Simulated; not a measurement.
# As4Fe4Li4, r2SCAN: a self-consistent calculation at fixed positions

Program: an electronic-structure code (development build), plane waves with its own PAW datasets. The cell is a slab in vacuum. It was generated, and needn't be a real material.

## Input

Lengths are in Å, energies in eV and positions fractional. Keys for the starting density, mixing and convergence are left out.

```yaml
crystal:
  lattice:
    - [3.890028, 0.0, 0.0]
    - [-0.071517, -3.71003, 0.0]
    - [0.0, 0.0, 25.318775]
  atoms:
    - { symbol: As, position: [0.252553, 0.155151, 0.186271] }
    - { symbol: As, position: [0.285466, 0.039178, 0.432758] }
    - { symbol: As, position: [0.74206, 0.72007, 0.064305] }
    - { symbol: As, position: [0.76718, 0.585267, 0.314157] }
    - { symbol: Fe, position: [0.246456, 0.683482, 0.124341] }
    - { symbol: Fe, position: [0.277983, 0.544712, 0.373484] }
    - { symbol: Fe, position: [0.750809, 0.173935, 0.125576] }
    - { symbol: Fe, position: [0.788499, 0.053363, 0.375022] }
    - { symbol: Li, position: [0.254197, 0.2286, 0.039023] }
    - { symbol: Li, position: [0.263475, 0.094585, 0.286987] }
    - { symbol: Li, position: [0.768371, 0.633451, 0.211498] }
    - { symbol: Li, position: [0.78453, 0.50864, 0.459128] }
kpoints:
  mp_grid: { grid: [5, 5, 1], shift: [0.5, 0.0, 0.0] }
magnetization:
  spin_polarized: false
scf:
  occupations: { method: gaussian, width: 0.0354 }
  lower_state_search: "off"
hamiltonian:
  pseudopotentials: { kind: paw }
  xc: r2scan
basis:
  ecutwfc: 500
```

## Result

- Free energy: -38224.1776 eV per cell, -3185.3481 eV per atom (its zero depends on the PAW datasets)
- Energy extrapolated to zero smearing: -38224.1734 eV per cell
- Valence electrons: 136
- k-points at the start of the run: 13
- Spin: not polarised

Electrons near each atom are the smooth valence density's integral over a sphere (radii in Å: As 1.40, Fe 1.40, Li 1.40). The spheres may overlap, only waves up to 11 Å⁻¹ are summed, and the values aren't ionic charges.

| Atom | Electrons |
|---|---|
| As 1 | 14.31 |
| As 2 | 14.33 |
| As 3 | 14.30 |
| As 4 | 14.33 |
| Fe 5 | 15.86 |
| Fe 6 | 15.91 |
| Fe 7 | 15.88 |
| Fe 8 | 15.93 |
| Li 9 | 2.59 |
| Li 10 | 2.76 |
| Li 11 | 2.76 |
| Li 12 | 2.60 |

Long-wave Fourier components of the smooth valence density, as the integral over the cell of the density times exp(-iG·r), in electrons:

| h k l | d, Å | Re | Im |
|---|---|---|---|
| 0 0 1 | 25.319 | 0.22 | -91.8 |
| 0 0 2 | 12.659 | -0.87 | 0.43 |
| 0 0 3 | 8.440 | 1.11 | -59.3 |
| 0 0 4 | 6.330 | -56.5 | -0.54 |
| 0 0 5 | 5.064 | 0.80 | 22.2 |
| 0 0 6 | 4.220 | -0.83 | -1.20 |
| 1 0 0 | 3.889 | -0.44 | -0.02 |
| 1 0 1 | 3.844 | 0.22 | 8.39 |
| 1 0 -1 | 3.844 | 0.81 | 9.81 |
| 1 0 2 | 3.718 | -2.25 | 0.66 |
| 1 0 -2 | 3.718 | -2.75 | 0.50 |
| 0 1 0 | 3.710 | 4.62 | 2.98 |
| 0 1 1 | 3.671 | -4.24 | 5.61 |
| 0 1 -1 | 3.671 | -3.29 | 7.02 |

This state isn't known to be the ground state. Spin polarisation was switched off, and a magnetic state may lie much lower.
